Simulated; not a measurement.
# Au3In3La3, r2SCAN: a self-consistent calculation at fixed positions

Program: an electronic-structure code (development build), plane waves with its own PAW datasets. The cell matches entry 1510189 of the Crystallography Open Database, at 1.037 times its volume per atom.

## Input

Lengths are in Å, energies in eV and positions fractional. Keys for the starting density, mixing and convergence are left out.

```yaml
crystal:
  lattice:
    - [7.822015, 0.0, 0.0]
    - [-3.911007, 6.774065, 0.0]
    - [0.0, 0.0, 4.368059]
  atoms:
    - { symbol: Au, position: [0.0, 0.0, 0.5] }
    - { symbol: In, position: [0.245, 0.0, 0.0] }
    - { symbol: In, position: [0.755, 0.755, 0.0] }
    - { symbol: In, position: [0.0, 0.245, 0.0] }
    - { symbol: Au, position: [0.3333, 0.6667, 0.0] }
    - { symbol: Au, position: [0.6667, 0.3333, 0.0] }
    - { symbol: La, position: [0.585, 0.0, 0.5] }
    - { symbol: La, position: [0.415, 0.415, 0.5] }
    - { symbol: La, position: [0.0, 0.585, 0.5] }
kpoints:
  mp_grid: { grid: [3, 3, 4], shift: [0.0, 0.0, 0.0] }
magnetization:
  spin_polarized: false
scf:
  occupations: { method: fermi_dirac }
  lower_state_search: "off"
hamiltonian:
  pseudopotentials: { kind: paw }
  xc: r2scan
basis:
  ecutwfc: 500
```

## Result

- Free energy: -75127.8012 eV per cell, -8347.5335 eV per atom (its zero depends on the PAW datasets)
- Energy extrapolated to zero smearing: -75127.7074 eV per cell
- Valence electrons: 129
- k-points at the start of the run: 12
- Spin: not polarised

Electrons near each atom are the smooth valence density's integral over a sphere (radii in Å: Au 1.40, In 1.40, La 1.40). The spheres may overlap, only waves up to 11 Å⁻¹ are summed, and the values aren't ionic charges.

| Atom | Electrons |
|---|---|
| Au 1 | 17.93 |
| In 2 | 11.50 |
| In 3 | 11.50 |
| In 4 | 11.50 |
| Au 5 | 17.93 |
| Au 6 | 17.93 |
| La 7 | 8.16 |
| La 8 | 8.16 |
| La 9 | 8.16 |

Long-wave Fourier components of the smooth valence density, as its integral over the cell times exp(-iG·r), in electrons:

| h k l | d, Å | Re | Im |
|---|---|---|---|
| 0 1 0 | 6.774 | 5.93 | 0.00 |
| 1 0 0 | 6.774 | 5.93 | 0.00 |
| 1 -1 0 | 6.774 | 5.91 | 0.00 |
| 0 0 1 | 4.368 | 25.1 | 0.00 |
| 1 1 0 | 3.911 | 26.8 | -6.99 |
| 1 -2 0 | 3.911 | 26.8 | -6.99 |
| 2 -1 0 | 3.911 | 26.8 | 6.99 |
| 0 1 1 | 3.671 | -14.2 | 0.00 |
| 0 1 -1 | 3.671 | -14.2 | 0.00 |
| 1 0 1 | 3.671 | -14.2 | 0.00 |
| 1 0 -1 | 3.671 | -14.2 | 0.00 |
| 1 -1 1 | 3.671 | -14.2 | 0.00 |
| 1 -1 -1 | 3.671 | -14.2 | 0.00 |
| 0 2 0 | 3.387 | 0.94 | 0.00 |

This state isn't known to be the ground state.
